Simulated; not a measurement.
# Rh2Ca6N6O, r2SCAN: a self-consistent calculation at fixed positions

Program: an electronic-structure code (development build), plane waves with its own PAW datasets. The cell is a known structure type with other elements put in, at an estimated volume. It was generated, and needn't be a real material.

## Input

Lengths are in Å, energies in eV and positions fractional. Keys for the starting density, mixing and convergence are left out.

```yaml
crystal:
  lattice:
    - [4.467134, 2.579103, 3.078947]
    - [-4.467134, 2.579103, 3.078947]
    - [0.0, -5.158196, 3.078947]
  atoms:
    - { symbol: Rh, position: [0.37701, 0.37701, 0.37701] }
    - { symbol: Rh, position: [0.62299, 0.62299, 0.62299] }
    - { symbol: Ca, position: [0.2045, 0.35709, 0.89291] }
    - { symbol: Ca, position: [0.89291, 0.2045, 0.35709] }
    - { symbol: Ca, position: [0.35709, 0.89291, 0.2045] }
    - { symbol: Ca, position: [0.7955, 0.64291, 0.10709] }
    - { symbol: Ca, position: [0.10709, 0.7955, 0.64291] }
    - { symbol: Ca, position: [0.64291, 0.10709, 0.7955] }
    - { symbol: "N", position: [0.5355, 0.2818, 0.1568] }
    - { symbol: "N", position: [0.1568, 0.5355, 0.2818] }
    - { symbol: "N", position: [0.2818, 0.1568, 0.5355] }
    - { symbol: "N", position: [0.4645, 0.7182, 0.8432] }
    - { symbol: "N", position: [0.8432, 0.4645, 0.7182] }
    - { symbol: "N", position: [0.7182, 0.8432, 0.4645] }
    - { symbol: O, position: [0.0, 0.0, 0.0] }
kpoints:
  mp_grid: { grid: [3, 3, 3], shift: [0.0, 0.0, 0.0] }
magnetization:
  spin_polarized: false
scf:
  occupations: { method: fermi_dirac }
  lower_state_search: "off"
hamiltonian:
  pseudopotentials: { kind: paw }
  xc: r2scan
total_charge: -2
basis:
  ecutwfc: 500
```

## Result

- Free energy: -26625.4462 eV per cell, -1775.0297 eV per atom (its zero depends on the PAW datasets)
- Energy extrapolated to zero smearing: -26625.3649 eV per cell
- Valence electrons: 132
- k-points at the start of the run: 6
- Spin: not polarised

Electrons near each atom are the smooth valence density's integral over a sphere (radii in Å: Rh 1.40, Ca 1.40, N 1.02, O 0.95). The spheres may overlap, only waves up to 11 Å⁻¹ are summed, and the values aren't ionic charges.

| Atom | Electrons |
|---|---|
| Rh 1 | 17.92 |
| Rh 2 | 17.92 |
| Ca 3 | 8.69 |
| Ca 4 | 8.69 |
| Ca 5 | 8.69 |
| Ca 6 | 8.69 |
| Ca 7 | 8.69 |
| Ca 8 | 8.69 |
| N 9 | 5.04 |
| N 10 | 5.04 |
| N 11 | 5.04 |
| N 12 | 5.04 |
| N 13 | 5.04 |
| N 14 | 5.04 |
| O 15 | 5.65 |

Long-wave Fourier components of the smooth valence density, as its integral over the cell times exp(-iG·r), in electrons:

| h k l | d, Å | Re | Im |
|---|---|---|---|
| 0 1 0 | 5.931 | -14.0 | 0.00 |
| 1 0 0 | 5.931 | -14.0 | 0.00 |
| 0 0 1 | 5.931 | -14.0 | 0.00 |
| 1 -1 0 | 4.467 | 20.6 | 0.00 |
| 0 1 -1 | 4.467 | 20.6 | 0.00 |
| 1 0 -1 | 4.467 | 20.6 | 0.00 |
| 1 1 0 | 3.966 | -2.90 | 0.00 |
| 0 1 1 | 3.966 | -2.90 | 0.00 |
| 1 0 1 | 3.966 | -2.90 | 0.00 |
| 1 1 -1 | 3.568 | -11.4 | 0.00 |
| 1 -1 1 | 3.568 | -11.4 | 0.00 |
| 1 -1 -1 | 3.568 | -11.4 | 0.00 |
| 1 1 1 | 3.079 | 6.95 | 0.00 |
| 0 2 0 | 2.966 | -7.14 | 0.00 |

This state isn't known to be the ground state.
